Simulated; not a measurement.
# Sr2MgB2O6, a composed functional: a self-consistent calculation at fixed positions

Program: an electronic-structure code (development build), plane waves with its own PAW datasets. The cell is a known structure type with other elements put in, at an estimated volume. It was generated, and needn't be a real material.

## Input

Lengths are in Å, energies in eV and positions fractional. Keys for the starting density, mixing and convergence are left out.

```yaml
crystal:
  lattice:
    - [2.567368, 4.44681, 0.0]
    - [-2.567368, 4.44681, 0.0]
    - [0.0, -2.964536, 5.682884]
  atoms:
    - { symbol: Sr, position: [0.20144, 0.20144, 0.60432] }
    - { symbol: Sr, position: [0.79856, 0.79856, 0.39568] }
    - { symbol: Mg, position: [0.0, 0.0, 0.0] }
    - { symbol: B, position: [0.59049, 0.59049, 0.77147] }
    - { symbol: B, position: [0.40951, 0.40951, 0.22853] }
    - { symbol: O, position: [0.79945, 0.29894, 0.76823] }
    - { symbol: O, position: [0.66984, 0.79945, 0.76823] }
    - { symbol: O, position: [0.29894, 0.66984, 0.76823] }
    - { symbol: O, position: [0.20055, 0.70106, 0.23177] }
    - { symbol: O, position: [0.33016, 0.20055, 0.23177] }
    - { symbol: O, position: [0.70106, 0.33016, 0.23177] }
kpoints:
  mp_grid: { grid: [4, 4, 3], shift: [0.5, 0.5, 0.0] }
magnetization:
  spin_polarized: false
scf:
  occupations: { method: fermi_dirac }
  lower_state_search: "off"
hamiltonian:
  pseudopotentials: { kind: paw }
  xc: { exchange: r2scan, correlation: pbesol }
basis:
  ecutwfc: 500
```

## Result

- Free energy: -12803.1245 eV per cell, -1163.9204 eV per atom (its zero depends on the PAW datasets)
- Energy extrapolated to zero smearing: -12803.1245 eV per cell
- Valence electrons: 72
- k-points at the start of the run: 24
- Spin: not polarised

Electrons near each atom are the smooth valence density's integral over a sphere (radii in Å: Sr 1.40, Mg 1.40, B 1.15, O 0.95). The spheres may overlap, only waves up to 11 Å⁻¹ are summed, and the values aren't ionic charges.

| Atom | Electrons |
|---|---|
| Sr 1 | 8.12 |
| Sr 2 | 8.12 |
| Mg 3 | 9.25 |
| B 4 | 5.94 |
| B 5 | 5.94 |
| O 6 | 5.99 |
| O 7 | 5.99 |
| O 8 | 5.99 |
| O 9 | 5.99 |
| O 10 | 5.99 |
| O 11 | 5.99 |

Long-wave Fourier components of the smooth valence density, as the integral over the cell of the density times exp(-iG·r), in electrons:

| h k l | d, Å | Re | Im |
|---|---|---|---|
| 0 0 1 | 5.683 | 1.13 | 0.00 |
| 0 1 0 | 4.303 | 3.83 | 0.00 |
| 1 1 -1 | 4.303 | 3.83 | 0.00 |
| 1 0 0 | 4.303 | 3.83 | 0.00 |
| 0 1 -1 | 3.943 | 7.85 | 0.00 |
| 1 1 0 | 3.943 | 7.85 | 0.00 |
| 1 0 -1 | 3.943 | 7.85 | 0.00 |
| 0 1 1 | 3.077 | 0.25 | 0.00 |
| 1 1 -2 | 3.077 | 0.25 | 0.00 |
| 1 0 1 | 3.077 | 0.25 | 0.00 |
| 0 0 2 | 2.841 | -19.0 | 0.00 |
| 0 1 -2 | 2.706 | 22.5 | 0.00 |
| 1 1 1 | 2.706 | 22.5 | 0.00 |
| 1 0 -2 | 2.706 | 22.5 | 0.00 |

This state isn't known to be the ground state.
